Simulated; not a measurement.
# K4Pb4Ag4, PBE: a self-consistent calculation at fixed positions

Program: an electronic-structure code (development build), plane waves with its own PAW datasets. The cell is a known structure type with other elements put in, then strained and with its atoms displaced. It was generated, and needn't be a real material.

## Input

Lengths are in Å, energies in eV and positions fractional. Keys for the starting density, mixing and convergence are left out.

```yaml
crystal:
  lattice:
    - [-0.011757, -0.006888, 6.028876]
    - [5.468239, -5.448566, 3.010014]
    - [5.498512, 5.467082, -3.031376]
  atoms:
    - { symbol: K, position: [0.769447, 0.180669, 0.178085] }
    - { symbol: K, position: [0.080903, 0.168621, 0.828945] }
    - { symbol: K, position: [0.742247, 0.812161, 0.817186] }
    - { symbol: K, position: [0.407735, 0.824629, 0.189012] }
    - { symbol: Pb, position: [0.249951, 0.203633, 0.197082] }
    - { symbol: Pb, position: [0.507917, 0.215393, 0.789789] }
    - { symbol: Pb, position: [0.256636, 0.789316, 0.79566] }
    - { symbol: Pb, position: [0.934793, 0.804099, 0.202054] }
    - { symbol: Ag, position: [0.403811, 0.199816, 0.504366] }
    - { symbol: Ag, position: [0.410061, 0.506191, 0.802178] }
    - { symbol: Ag, position: [0.114865, 0.798703, 0.502183] }
    - { symbol: Ag, position: [0.120071, 0.495862, 0.200128] }
kpoints:
  mp_grid: { grid: [4, 3, 3], shift: [0.5, 0.5, 0.5] }
magnetization:
  spin_polarized: false
scf:
  occupations: { method: fermi_dirac }
  lower_state_search: "off"
hamiltonian:
  pseudopotentials: { kind: paw }
  xc: pbe
basis:
  ecutwfc: 420
```

## Result

- Free energy: -84121.9840 eV per cell, -7010.1653 eV per atom (its zero depends on the PAW datasets)
- Energy extrapolated to zero smearing: -84121.8410 eV per cell
- Valence electrons: 168
- k-points at the start of the run: 18
- Spin: not polarised

Electrons near each atom are the smooth valence density's integral over a sphere (radii in Å: K 1.40, Pb 1.40, Ag 1.40). The spheres may overlap, only waves up to 11 Å⁻¹ are summed, and the values aren't ionic charges.

| Atom | Electrons |
|---|---|
| K 1 | 8.00 |
| K 2 | 8.02 |
| K 3 | 7.98 |
| K 4 | 7.99 |
| Pb 5 | 12.59 |
| Pb 6 | 12.69 |
| Pb 7 | 12.74 |
| Pb 8 | 12.50 |
| Ag 9 | 18.54 |
| Ag 10 | 18.71 |
| Ag 11 | 18.53 |
| Ag 12 | 18.49 |

Long-wave Fourier components of the smooth valence density, as its integral over the cell times exp(-iG·r), in electrons:

| h k l | d, Å | Re | Im |
|---|---|---|---|
| 0 0 1 | 7.747 | 3.81 | 0.70 |
| 0 1 0 | 7.721 | 2.95 | 0.31 |
| 0 1 1 | 5.483 | -12.8 | -2.21 |
| 0 1 -1 | 5.454 | -10.5 | 0.85 |
| 1 0 -1 | 5.292 | 0.34 | 47.5 |
| 1 1 -1 | 5.282 | -2.58 | -44.0 |
| 1 1 0 | 5.274 | 1.18 | 43.9 |
| 1 0 0 | 5.271 | -3.69 | -50.9 |
| 0 0 2 | 3.874 | -40.6 | -1.78 |
| 0 2 0 | 3.861 | -41.0 | -0.02 |
| 1 0 -2 | 3.814 | 2.33 | 20.0 |
| 1 1 -2 | 3.805 | -2.52 | -18.5 |
| 1 -1 -1 | 3.804 | -0.02 | 17.8 |
| 1 1 1 | 3.797 | 0.80 | 16.0 |

This state isn't known to be the ground state.
